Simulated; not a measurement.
# Ti5Gd, a composed functional: a self-consistent calculation at fixed positions

Program: an electronic-structure code (development build), plane waves with its own PAW datasets. The cell is a known structure type with other elements put in, at an estimated volume. It was generated, and needn't be a real material.

## Input

Lengths are in Å, energies in eV and positions fractional. Keys for the starting density, mixing and convergence are left out.

```yaml
crystal:
  lattice:
    - [2.682479, 4.646187, 0.0]
    - [-2.682479, 4.646187, 0.0]
    - [0.0, 0.0, 4.358547]
  atoms:
    - { symbol: Ti, position: [0.3333, 0.3334, 0.0] }
    - { symbol: Ti, position: [0.6666, 0.6667, 0.0] }
    - { symbol: Gd, position: [0.0, 0.0, 0.0] }
    - { symbol: Ti, position: [0.5, 0.5, 0.5] }
    - { symbol: Ti, position: [0.5, 0.0, 0.5] }
    - { symbol: Ti, position: [0.0, 0.5, 0.5] }
kpoints:
  mp_grid: { grid: [4, 4, 4], shift: [0.0, 0.0, 0.0] }
magnetization:
  spin_polarized: false
scf:
  occupations: { method: fermi_dirac }
  lower_state_search: standard
hamiltonian:
  pseudopotentials: { kind: paw }
  xc: { exchange: r2scan, correlation: pbesol }
basis:
  ecutwfc: 500
```

## Result

- Free energy: -21885.5921 eV per cell, -3647.5987 eV per atom (its zero depends on the PAW datasets)
- Energy extrapolated to zero smearing: -21885.3748 eV per cell
- Valence electrons: 78
- k-points at the start of the run: 21
- Spin: not polarised

Electrons near each atom are the smooth valence density's integral over a sphere (radii in Å: Ti 1.40, Gd 1.40). The spheres may overlap, only waves up to 11 Å⁻¹ are summed, and the values aren't ionic charges.

| Atom | Electrons |
|---|---|
| Ti 1 | 11.16 |
| Ti 2 | 11.16 |
| Gd 3 | 15.94 |
| Ti 4 | 11.20 |
| Ti 5 | 11.20 |
| Ti 6 | 11.20 |

Long-wave Fourier components of the smooth valence density, as its integral over the cell times exp(-iG·r), in electrons:

| h k l | d, Å | Re | Im |
|---|---|---|---|
| 0 1 0 | 4.646 | -5.15 | 0.00 |
| 1 0 0 | 4.646 | -5.15 | 0.00 |
| 1 1 0 | 4.646 | -5.15 | 0.00 |
| 0 0 1 | 4.359 | 4.32 | 0.00 |
| 0 1 1 | 3.179 | 11.1 | 0.00 |
| 0 1 -1 | 3.179 | 11.1 | 0.00 |
| 1 0 1 | 3.179 | 11.1 | 0.00 |
| 1 0 -1 | 3.179 | 11.1 | 0.00 |
| 1 1 1 | 3.179 | 11.1 | 0.00 |
| 1 1 -1 | 3.179 | 11.1 | 0.00 |
| 1 -1 0 | 2.683 | 16.2 | 0.01 |
| 1 2 0 | 2.683 | 16.2 | 0.00 |
| 2 1 0 | 2.683 | 16.2 | 0.00 |
| 0 2 0 | 2.323 | 19.6 | 0.00 |

This state isn't known to be the ground state.
